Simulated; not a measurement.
# Fe5S4PCl2, a composed functional: a self-consistent calculation at fixed positions

Program: an electronic-structure code (development build), plane waves with its own PAW datasets. The cell is a known structure type with other elements put in, at an estimated volume. It was generated, and needn't be a real material.

## Input

Lengths are in Å, energies in eV and positions fractional. Keys for the starting density, mixing and convergence are left out.

```yaml
crystal:
  lattice:
    - [-6.957924, 0.0, 0.0]
    - [0.0, 0.0, 5.89179]
    - [0.0, 5.223119, 2.945895]
  atoms:
    - { symbol: Fe, position: [0.5, 0.4009, 0.0] }
    - { symbol: Fe, position: [0.7793, 0.686, 0.3776] }
    - { symbol: Fe, position: [0.2207, 0.0636, 0.6224] }
    - { symbol: Fe, position: [0.2207, 0.686, 0.3776] }
    - { symbol: Fe, position: [0.7793, 0.0636, 0.6224] }
    - { symbol: S, position: [0.0, 0.4087, 0.7022] }
    - { symbol: S, position: [0.0, 0.1109, 0.2978] }
    - { symbol: P, position: [0.0, 0.4568, 0.0] }
    - { symbol: S, position: [0.2265, 0.6448, 0.0] }
    - { symbol: S, position: [0.7735, 0.6448, 0.0] }
    - { symbol: Cl, position: [0.5, 0.9399, 0.3446] }
    - { symbol: Cl, position: [0.5, 0.2845, 0.6554] }
kpoints:
  mp_grid: { grid: [3, 4, 4], shift: [0.0, 0.0, 0.0] }
magnetization:
  spin_polarized: false
scf:
  occupations: { method: fermi_dirac }
  lower_state_search: "off"
hamiltonian:
  pseudopotentials: { kind: paw }
  xc: { exchange: r2scan, correlation: pbe }
basis:
  ecutwfc: 500
```

## Result

- Free energy: -28967.2236 eV per cell, -2413.9353 eV per atom (its zero depends on the PAW datasets)
- Energy extrapolated to zero smearing: -28966.9199 eV per cell
- Valence electrons: 123
- k-points at the start of the run: 14
- Spin: not polarised

Electrons near each atom are the smooth valence density's integral over a sphere (radii in Å: Fe 1.40, S 1.32, P 1.39, Cl 1.28). The spheres may overlap, only waves up to 11 Å⁻¹ are summed, and the values aren't ionic charges.

| Atom | Electrons |
|---|---|
| Fe 1 | 15.32 |
| Fe 2 | 15.33 |
| Fe 3 | 15.33 |
| Fe 4 | 15.33 |
| Fe 5 | 15.33 |
| S 6 | 5.73 |
| S 7 | 5.73 |
| P 8 | 6.39 |
| S 9 | 5.77 |
| S 10 | 5.77 |
| Cl 11 | 6.29 |
| Cl 12 | 6.29 |

Long-wave Fourier components of the smooth valence density, as its integral over the cell times exp(-iG·r), in electrons:

| h k l | d, Å | Re | Im |
|---|---|---|---|
| 1 0 0 | 6.958 | -0.39 | 0.00 |
| 0 0 1 | 5.223 | -22.7 | 0.00 |
| 0 1 0 | 5.132 | -1.70 | 4.29 |
| 0 1 1 | 5.132 | -1.70 | 4.29 |
| 1 0 1 | 4.177 | -13.1 | 0.00 |
| 1 0 -1 | 4.177 | -13.1 | 0.00 |
| 1 1 0 | 4.130 | 6.20 | 8.82 |
| 1 1 1 | 4.130 | 6.20 | 8.82 |
| 1 -1 0 | 4.130 | 6.20 | -8.82 |
| 1 -1 -1 | 4.130 | 6.20 | -8.82 |
| 2 0 0 | 3.479 | -22.9 | 0.00 |
| 0 1 2 | 2.998 | -48.4 | -23.4 |
| 0 1 -1 | 2.998 | -48.4 | -23.4 |
| 0 2 1 | 2.946 | -0.32 | 46.0 |

This state isn't known to be the ground state.
